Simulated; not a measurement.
# Pd3Cm, PBEsol: a self-consistent calculation at fixed positions

Program: an electronic-structure code (development build), plane waves with its own PAW datasets. The cell matches entry 1524326 of the Crystallography Open Database, at 1.043 times its volume per atom.

## Input

Lengths are in Å, energies in eV and positions fractional. Keys for the starting density, mixing and convergence are left out.

```yaml
crystal:
  lattice:
    - [4.205469, 0.0, 0.0]
    - [0.0, 4.205469, 0.0]
    - [0.0, 0.0, 4.205469]
  atoms:
    - { symbol: Pd, position: [0.0, 0.5, 0.5] }
    - { symbol: Pd, position: [0.5, 0.0, 0.5] }
    - { symbol: Pd, position: [0.5, 0.5, 0.0] }
    - { symbol: Cm, position: [0.0, 0.0, 0.0] }
kpoints:
  mp_grid: { grid: [4, 4, 4], shift: [0.5, 0.5, 0.5] }
magnetization:
  spin_polarized: false
scf:
  occupations: { method: fermi_dirac, width: 0.0314 }
  lower_state_search: "off"
hamiltonian:
  pseudopotentials: { kind: paw }
  xc: pbesol
basis:
  ecutwfc: 420
```

## Result

- Free energy: -36711.4824 eV per cell, -9177.8706 eV per atom (its zero depends on the PAW datasets)
- Energy extrapolated to zero smearing: -36711.4056 eV per cell
- Valence electrons: 72
- k-points at the start of the run: 4
- Spin: not polarised

Electrons near each atom are the smooth valence density's integral over a sphere (radii in Å: Pd 1.40, Cm 1.40). The spheres may overlap, only waves up to 11 Å⁻¹ are summed, and the values aren't ionic charges.

| Atom | Electrons |
|---|---|
| Pd 1 | 17.22 |
| Pd 2 | 17.22 |
| Pd 3 | 17.22 |
| Cm 4 | 15.55 |

Long-wave Fourier components of the smooth valence density, as its integral over the cell times exp(-iG·r), in electrons:

| h k l | d, Å | Re | Im |
|---|---|---|---|
| 0 0 1 | 4.205 | -1.65 | 0.00 |
| 0 1 0 | 4.205 | -1.65 | 0.00 |
| 1 0 0 | 4.205 | -1.65 | 0.00 |
| 0 1 1 | 2.974 | -2.05 | 0.00 |
| 0 1 -1 | 2.974 | -2.05 | 0.00 |
| 1 0 1 | 2.974 | -2.05 | 0.00 |
| 1 0 -1 | 2.974 | -2.05 | 0.00 |
| 1 1 0 | 2.974 | -2.05 | 0.00 |
| 1 -1 0 | 2.974 | -2.05 | 0.00 |
| 1 1 1 | 2.428 | 35.9 | 0.00 |
| 1 1 -1 | 2.428 | 35.9 | 0.00 |
| 1 -1 1 | 2.428 | 35.9 | 0.00 |
| 1 -1 -1 | 2.428 | 35.9 | 0.00 |
| 0 0 2 | 2.103 | 29.8 | 0.00 |

This state isn't known to be the ground state.
